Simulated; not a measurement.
# VRb3O4, ωPBEh: a self-consistent calculation at fixed positions

Program: an electronic-structure code (development build), plane waves with its own PAW datasets. The cell is a known structure type with other elements put in, at an estimated volume. It was generated, and needn't be a real material.

## Input

Lengths are in Å, energies in eV and positions fractional. Keys for the starting density, mixing and convergence are left out.

```yaml
crystal:
  lattice:
    - [-3.080951, 3.080951, 4.213578]
    - [3.080951, -3.080951, 4.213578]
    - [3.080951, 3.080951, -4.213578]
  atoms:
    - { symbol: V, position: [0.0, 0.0, 0.0] }
    - { symbol: Rb, position: [0.75, 0.25, 0.5] }
    - { symbol: Rb, position: [0.25, 0.75, 0.5] }
    - { symbol: O, position: [0.2653, 0.2653, 0.3406] }
    - { symbol: O, position: [0.7347, 0.0753, 0.0] }
    - { symbol: O, position: [0.9247, 0.9247, 0.6594] }
    - { symbol: O, position: [0.0753, 0.7347, 0.0] }
    - { symbol: Rb, position: [0.5, 0.5, 0.0] }
kpoints:
  mp_grid: { grid: [2, 2, 3], shift: [0, 0, 0] }
magnetization:
  spin_polarized: false
scf:
  occupations: { method: cold, width: 0.0289 }
hamiltonian:
  pseudopotentials: { kind: paw }
  xc: wpbeh
basis:
  ecutwfc: 420
```

## Result

The hybrid ran on the mesh above. Its free energy and density were then corrected to a 4×4×4 mesh, by adding the change that a PBE run showed between the two meshes.

- Free energy: -14995.3970 eV per cell, -1874.4246 eV per atom (its zero depends on the PAW datasets)
- Valence electrons: 64
- k-points at the start of the run: 6
- Spin: not polarised

Electrons near each atom are the smooth valence density's integral over a sphere (radii in Å: V 1.40, Rb 1.40, O 0.95). The spheres may overlap, only waves up to 11 Å⁻¹ are summed, and the values aren't ionic charges.

| Atom | Electrons |
|---|---|
| V 1 | 15.21 |
| Rb 2 | 7.54 |
| Rb 3 | 7.54 |
| O 4 | 5.77 |
| O 5 | 5.77 |
| O 6 | 5.77 |
| O 7 | 5.77 |
| Rb 8 | 7.45 |

Long-wave Fourier components of the smooth valence density, as the integral over the cell of the density times exp(-iG·r), in electrons:

| h k l | d, Å | Re | Im |
|---|---|---|---|
| 0 1 0 | 4.974 | 13.0 | 0.00 |
| 0 1 -1 | 4.974 | 13.0 | 0.00 |
| 1 0 0 | 4.974 | 13.0 | 0.00 |
| 1 0 -1 | 4.974 | 13.0 | 0.00 |
| 0 0 1 | 4.357 | 8.86 | 0.00 |
| 1 -1 0 | 4.357 | 8.86 | 0.00 |
| 1 1 -1 | 4.214 | 11.8 | 0.00 |
| 1 -1 1 | 3.081 | 11.1 | 0.00 |
| 1 -1 -1 | 3.081 | 11.1 | 0.00 |
| 0 2 -1 | 3.029 | 22.5 | -13.3 |
| 1 1 0 | 3.029 | 22.5 | 13.3 |
| 1 1 -2 | 3.029 | 22.5 | 13.3 |
| 2 0 -1 | 3.029 | 22.5 | -13.3 |
| 0 1 1 | 2.619 | 0.31 | 6.89 |

This state isn't known to be the ground state.
